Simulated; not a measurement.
# Mo, a composed functional: a self-consistent calculation at fixed positions

Program: an electronic-structure code (development build), plane waves with its own PAW datasets. The system is an isolated atom, molecule or cluster in a periodic box.

## Input

Lengths are in Å, energies in eV and positions fractional. Keys for the starting density, mixing and convergence are left out.

```yaml
crystal:
  lattice:
    - [8.23989, 0.0, 0.0]
    - [0.0, 8.23989, 0.0]
    - [0.0, 0.0, 8.23989]
  atoms:
    - { symbol: Mo, position: [0.5, 0.5, 0.5], spin: 6.0 }
kpoints:
  mp_grid: { grid: [1, 1, 1], shift: [0.0, 0.0, 0.0] }
magnetization:
  spin_polarized: true
scf:
  occupations: { method: fermi_dirac, width: 0.0209 }
hamiltonian:
  pseudopotentials: { kind: paw }
  xc: { exchange: { rpw86: 0.54, pbe: 0.46 }, correlation: pbe }
basis:
  ecutwfc: 420
```

## Result

- Free energy: -4972.0971 eV per cell, -4972.0971 eV per atom (its zero depends on the PAW datasets)
- Energy extrapolated to zero smearing: -4972.0971 eV per cell
- Valence electrons: 14
- k-points at the start of the run: 1
- Spin: collinear
- Total spin moment of the cell: about 6.0 μB

Electrons near each atom are the smooth valence density's integral over a sphere (radii in Å: Mo 1.40). The spheres may overlap, only waves up to 11 Å⁻¹ are summed, and the values aren't ionic charges. The spin moments are the program's own, from other spheres that don't overlap.

| Atom | Electrons | Spin moment, μB |
|---|---|---|
| Mo 1 | 12.21 | 5.97 |

Long-wave Fourier components of the smooth valence density, as its integral over the cell times exp(-iG·r), in electrons:

| h k l | d, Å | Re | Im |
|---|---|---|---|
| 0 0 1 | 8.240 | -12.7 | 0.00 |
| 0 1 0 | 8.240 | -12.7 | 0.00 |
| 1 0 0 | 8.240 | -12.7 | 0.00 |
| 0 1 1 | 5.827 | 11.7 | 0.00 |
| 0 1 -1 | 5.827 | 11.7 | 0.00 |
| 1 0 1 | 5.827 | 11.7 | 0.00 |
| 1 0 -1 | 5.827 | 11.7 | 0.00 |
| 1 1 0 | 5.827 | 11.7 | 0.00 |
| 1 -1 0 | 5.827 | 11.7 | 0.00 |
| 1 1 1 | 4.757 | -10.8 | 0.00 |
| 1 1 -1 | 4.757 | -10.8 | 0.00 |
| 1 -1 1 | 4.757 | -10.8 | 0.00 |
| 1 -1 -1 | 4.757 | -10.8 | 0.00 |
| 0 0 2 | 4.120 | 9.98 | 0.00 |

This state isn't known to be the ground state.
